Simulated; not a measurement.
# Si4Ce2Mn2, PBE +U: a self-consistent calculation at fixed positions

Program: an electronic-structure code (development build), plane waves with its own PAW datasets. The cell is strained, with displaced atoms. It was generated, and needn't be a real material.

## Input

Lengths are in Å, energies in eV and positions fractional. Keys for the starting density, mixing and convergence are left out.

```yaml
crystal:
  lattice:
    - [4.158346, -0.041432, -0.04156]
    - [2.167467, -8.972013, -0.006011]
    - [0.040783, 0.006801, -4.133794]
  atoms:
    - { symbol: Si, position: [0.381689, 0.070131, 0.831274] }
    - { symbol: Si, position: [0.607734, 0.938659, 0.194451] }
    - { symbol: Ce, position: [0.131191, 0.817156, 0.753117], spin: 1.0 }
    - { symbol: Ce, position: [0.890431, 0.226585, 0.235555], spin: 1.0 }
    - { symbol: Si, position: [0.337132, 0.341546, 0.762623] }
    - { symbol: Si, position: [0.673917, 0.664563, 0.260233] }
    - { symbol: Mn, position: [0.743901, 0.497335, 0.749056], spin: 4.5 }
    - { symbol: Mn, position: [0.184678, 0.512951, 0.320635], spin: 4.5 }
kpoints:
  mp_grid: { grid: [5, 2, 4], shift: [0.5, 0.5, 0.5] }
magnetization:
  spin_polarized: true
scf:
  occupations: { method: fermi_dirac }
  lower_state_search: full
hamiltonian:
  pseudopotentials: { kind: paw }
  xc: pbe
  hubbard:
    projectors: all-electron-ortho-atomic
    sites: [{ species: Ce, l: f, u_eff: 3.61 }]
basis:
  ecutwfc: 420
```

## Result

- Free energy: -23493.1104 eV per cell, -2936.6388 eV per atom (its zero depends on the PAW datasets)
- Energy extrapolated to zero smearing: -23493.0277 eV per cell
- Valence electrons: 70
- k-points at the start of the run: 20
- Spin: collinear
- Total spin moment of the cell: about 0.0 μB

Electrons near each atom are the smooth valence density's integral over a sphere (radii in Å: Si 1.40, Ce 1.40, Mn 1.40). The spheres may overlap, only waves up to 11 Å⁻¹ are summed, and the values aren't ionic charges. The spin moments are the program's own, from other spheres that don't overlap.

| Atom | Electrons | Spin moment, μB |
|---|---|---|
| Si 1 | 3.74 | 0.00 |
| Si 2 | 3.68 | 0.00 |
| Ce 3 | 9.39 | 0.95 |
| Ce 4 | 9.40 | -0.93 |
| Si 5 | 3.56 | 0.01 |
| Si 6 | 3.55 | 0.00 |
| Mn 7 | 14.45 | -2.79 |
| Mn 8 | 14.52 | 2.62 |

Long-wave Fourier components of the smooth valence density, as its integral over the cell times exp(-iG·r), in electrons:

| h k l | d, Å | Re | Im |
|---|---|---|---|
| 0 1 0 | 8.950 | -20.0 | 0.00 |
| 0 2 0 | 4.475 | 13.8 | 1.76 |
| 0 0 1 | 4.133 | -2.68 | 1.06 |
| 1 1 0 | 4.067 | 2.54 | -3.00 |
| 1 0 0 | 4.032 | 9.31 | 0.27 |
| 0 1 -1 | 3.757 | 13.2 | -1.54 |
| 0 1 1 | 3.747 | 0.17 | -0.95 |
| 1 2 0 | 3.443 | -0.57 | 1.05 |
| 1 -1 0 | 3.380 | -8.33 | -1.81 |
| 0 2 -1 | 3.042 | 2.97 | -1.78 |
| 0 2 1 | 3.031 | -11.6 | 3.09 |
| 0 3 0 | 2.983 | -23.6 | 4.54 |
| 1 1 1 | 2.926 | 14.4 | 0.38 |
| 1 0 1 | 2.916 | -11.9 | -0.57 |

This state isn't known to be the ground state. An open f shell has many self-consistent states, and a run often ends in a higher one.
